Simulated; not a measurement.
# K4Ag2As2P, a composed functional: a self-consistent calculation at fixed positions

Program: an electronic-structure code (development build), plane waves with its own PAW datasets. The cell is a crystal's, with a point defect. It was generated, and needn't be a real material.

## Input

Lengths are in Å, energies in eV and positions fractional. Keys for the starting density, mixing and convergence are left out.

```yaml
crystal:
  lattice:
    - [5.14335, 4.307222, 0.095991]
    - [5.112058, -4.269851, -0.015481]
    - [-0.051201, -0.084664, -6.301112]
  atoms:
    - { symbol: K, position: [0.67667, 0.958362, 0.727632] }
    - { symbol: K, position: [0.340107, 0.053784, 0.245929] }
    - { symbol: K, position: [0.98437, 0.674601, 0.304874] }
    - { symbol: K, position: [0.033623, 0.332979, 0.751015] }
    - { symbol: Ag, position: [0.494885, 0.512296, 0.978318] }
    - { symbol: Ag, position: [0.484894, 0.496414, 0.470552] }
    - { symbol: As, position: [0.231036, 0.765504, 0.742953] }
    - { symbol: As, position: [0.794225, 0.244436, 0.250049] }
    - { symbol: P, position: [0.581744, 0.693804, 0.257523] }
kpoints:
  mp_grid: { grid: [2, 2, 2], shift: [0, 0, 0] }
magnetization:
  spin_polarized: false
scf:
  occupations: { method: fermi_dirac, width: 0.0232 }
hamiltonian:
  pseudopotentials: { kind: paw }
  xc:
    exchange: pbe
    correlation: pbe
    exx: { coeff: 0.154, omega: 0.3 }
basis:
  ecutwfc: 420
```

## Result

The hybrid ran on the mesh above. Its free energy and density were then corrected to a 3×3×3 mesh, by adding the change that a PBE run showed between the two meshes.

- Free energy: -31807.2416 eV per cell, -3534.1380 eV per atom (its zero depends on the PAW datasets)
- Valence electrons: 109
- k-points at the start of the run: 8
- Spin: not polarised

Electrons near each atom are the smooth valence density's integral over a sphere (radii in Å: K 1.40, Ag 1.40, As 1.40, P 1.39). The spheres may overlap, only waves up to 11 Å⁻¹ are summed, and the values aren't ionic charges.

| Atom | Electrons |
|---|---|
| K 1 | 7.82 |
| K 2 | 7.90 |
| K 3 | 7.92 |
| K 4 | 7.83 |
| Ag 5 | 18.15 |
| Ag 6 | 18.29 |
| As 7 | 13.87 |
| As 8 | 13.78 |
| P 9 | 5.03 |

Long-wave Fourier components of the smooth valence density, as its integral over the cell times exp(-iG·r), in electrons:

| h k l | d, Å | Re | Im |
|---|---|---|---|
| 1 0 0 | 6.601 | -25.2 | -1.00 |
| 0 1 0 | 6.556 | -26.8 | 4.60 |
| 0 0 1 | 6.299 | -4.04 | -4.51 |
| 1 1 0 | 5.127 | 38.8 | -3.59 |
| 1 0 -1 | 4.628 | -18.5 | -2.40 |
| 0 1 1 | 4.565 | -14.4 | 0.81 |
| 0 1 -1 | 4.519 | 14.7 | -3.79 |
| 1 0 1 | 4.489 | 14.3 | 2.80 |
| 1 -1 0 | 4.287 | 2.06 | 6.18 |
| 1 1 -1 | 4.008 | 5.74 | -4.82 |
| 1 1 1 | 3.946 | -3.17 | -4.71 |
| 1 -1 -1 | 3.588 | 15.6 | 3.92 |
| 1 -1 1 | 3.502 | -12.8 | -0.91 |
| 2 0 0 | 3.300 | 13.1 | 4.01 |

This state isn't known to be the ground state.
